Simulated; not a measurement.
# Cu2Si2Ho2, PBE: a self-consistent calculation at fixed positions

Program: an electronic-structure code (development build), plane waves with its own PAW datasets. The cell is strained, with displaced atoms. It was generated, and needn't be a real material.

## Input

Lengths are in Å, energies in eV and positions fractional. Keys for the starting density, mixing and convergence are left out.

```yaml
crystal:
  lattice:
    - [4.251734, -0.016394, 0.014296]
    - [-2.140065, 3.747221, 0.026012]
    - [0.025415, 0.068073, 7.385186]
  atoms:
    - { symbol: Cu, position: [0.334546, 0.661894, 0.247252] }
    - { symbol: Cu, position: [0.665553, 0.323525, 0.747564] }
    - { symbol: Si, position: [0.318933, 0.662616, 0.7501] }
    - { symbol: Si, position: [0.657344, 0.335589, 0.24969] }
    - { symbol: Ho, position: [0.000886, 0.999707, 0.001177] }
    - { symbol: Ho, position: [0.008739, 0.008232, 0.506455] }
kpoints:
  mp_grid: { grid: [5, 5, 3], shift: [0.0, 0.0, 0.5] }
magnetization:
  spin_polarized: false
scf:
  occupations: { method: fermi_dirac, width: 0.0861 }
  lower_state_search: "off"
hamiltonian:
  pseudopotentials: { kind: paw }
  xc: pbe
basis:
  ecutwfc: 420
```

## Result

- Free energy: -37158.9980 eV per cell, -6193.1663 eV per atom (its zero depends on the PAW datasets)
- Energy extrapolated to zero smearing: -37158.4203 eV per cell
- Valence electrons: 88
- k-points at the start of the run: 38
- Spin: not polarised

Electrons near each atom are the smooth valence density's integral over a sphere (radii in Å: Cu 1.40, Si 1.40, Ho 1.40). The spheres may overlap, only waves up to 11 Å⁻¹ are summed, and the values aren't ionic charges.

| Atom | Electrons |
|---|---|
| Cu 1 | 18.58 |
| Cu 2 | 18.60 |
| Si 3 | 3.37 |
| Si 4 | 3.35 |
| Ho 5 | 18.92 |
| Ho 6 | 18.92 |

Long-wave Fourier components of the smooth valence density, as its integral over the cell times exp(-iG·r), in electrons:

| h k l | d, Å | Re | Im |
|---|---|---|---|
| 0 0 1 | 7.384 | 0.06 | 0.64 |
| 0 1 0 | 3.739 | 13.6 | -1.49 |
| 1 -1 0 | 3.708 | 12.9 | 0.45 |
| 0 0 2 | 3.692 | -4.41 | -2.52 |
| 1 0 0 | 3.684 | 12.9 | -1.07 |
| 0 1 1 | 3.360 | 24.2 | 2.91 |
| 1 -1 -1 | 3.318 | -23.7 | 1.28 |
| 1 0 1 | 3.316 | -23.7 | 0.97 |
| 0 1 -1 | 3.311 | -24.1 | -0.48 |
| 1 -1 1 | 3.310 | 23.7 | -0.55 |
| 1 0 -1 | 3.277 | 23.7 | -0.39 |
| 0 1 2 | 2.651 | 38.7 | -0.74 |
| 1 0 2 | 2.627 | 38.8 | -1.42 |
| 1 -1 -2 | 2.620 | 38.8 | 0.01 |

This state isn't known to be the ground state.
